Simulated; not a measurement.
# C6Ba2Te2, PBE: a self-consistent calculation at fixed positions

Program: an electronic-structure code (development build), plane waves with its own PAW datasets. The cell is a known structure type with other elements put in, then strained and with its atoms displaced. It was generated, and needn't be a real material.

## Input

Lengths are in Å, energies in eV and positions fractional. Keys for the starting density, mixing and convergence are left out.

```yaml
crystal:
  lattice:
    - [4.649012, 0.105006, -0.011287]
    - [0.134697, 5.648835, 0.003758]
    - [-2.029285, -0.04115, 6.937745]
  atoms:
    - { symbol: C, position: [0.173691, 0.035368, 0.318844] }
    - { symbol: C, position: [0.80737, 0.496535, 0.679517] }
    - { symbol: C, position: [0.834047, 0.999204, 0.671489] }
    - { symbol: C, position: [0.208521, 0.512273, 0.36161] }
    - { symbol: C, position: [0.688237, 0.234756, 0.116121] }
    - { symbol: C, position: [0.361319, 0.739659, 0.903434] }
    - { symbol: Ba, position: [0.331047, 0.234487, 0.691256] }
    - { symbol: Ba, position: [0.632137, 0.746887, 0.302584] }
    - { symbol: Te, position: [0.098052, 0.255454, 0.161345] }
    - { symbol: Te, position: [0.952017, 0.748551, 0.830936] }
kpoints:
  mp_grid: { grid: [4, 3, 3], shift: [0.5, 0.0, 0.5] }
magnetization:
  spin_polarized: false
scf:
  occupations: { method: fermi_dirac }
  lower_state_search: "off"
hamiltonian:
  pseudopotentials: { kind: paw }
  xc: pbe
basis:
  ecutwfc: 420
```

## Result

- Free energy: -27335.6886 eV per cell, -2733.5689 eV per atom (its zero depends on the PAW datasets)
- Energy extrapolated to zero smearing: -27335.5280 eV per cell
- Valence electrons: 76
- k-points at the start of the run: 18
- Spin: not polarised

Electrons near each atom are the smooth valence density's integral over a sphere (radii in Å: C 1.06, Ba 1.40, Te 1.40). The spheres may overlap, only waves up to 11 Å⁻¹ are summed, and the values aren't ionic charges.

| Atom | Electrons |
|---|---|
| C 1 | 4.08 |
| C 2 | 3.71 |
| C 3 | 3.78 |
| C 4 | 3.51 |
| C 5 | 3.62 |
| C 6 | 3.69 |
| Ba 7 | 7.47 |
| Ba 8 | 7.46 |
| Te 9 | 15.34 |
| Te 10 | 15.32 |

Long-wave Fourier components of the smooth valence density, as its integral over the cell times exp(-iG·r), in electrons:

| h k l | d, Å | Re | Im |
|---|---|---|---|
| 0 0 1 | 6.933 | 7.31 | 0.33 |
| 0 1 0 | 5.644 | 0.06 | -0.52 |
| 1 0 0 | 4.455 | 16.1 | -3.82 |
| 0 1 1 | 4.380 | -13.7 | 0.19 |
| 0 1 -1 | 4.374 | 14.1 | 0.08 |
| 1 0 -1 | 4.349 | 14.8 | -3.56 |
| 1 1 0 | 3.576 | -11.7 | -0.28 |
| 1 1 -1 | 3.519 | 19.7 | -1.84 |
| 0 0 2 | 3.466 | -20.8 | -0.51 |
| 1 -1 0 | 3.423 | 12.1 | 0.50 |
| 1 -1 -1 | 3.376 | -20.9 | 1.95 |
| 1 0 1 | 3.343 | -0.44 | 1.56 |
| 1 0 -2 | 3.211 | -8.20 | 0.30 |
| 0 1 2 | 2.956 | -25.6 | -1.06 |

This state isn't known to be the ground state.
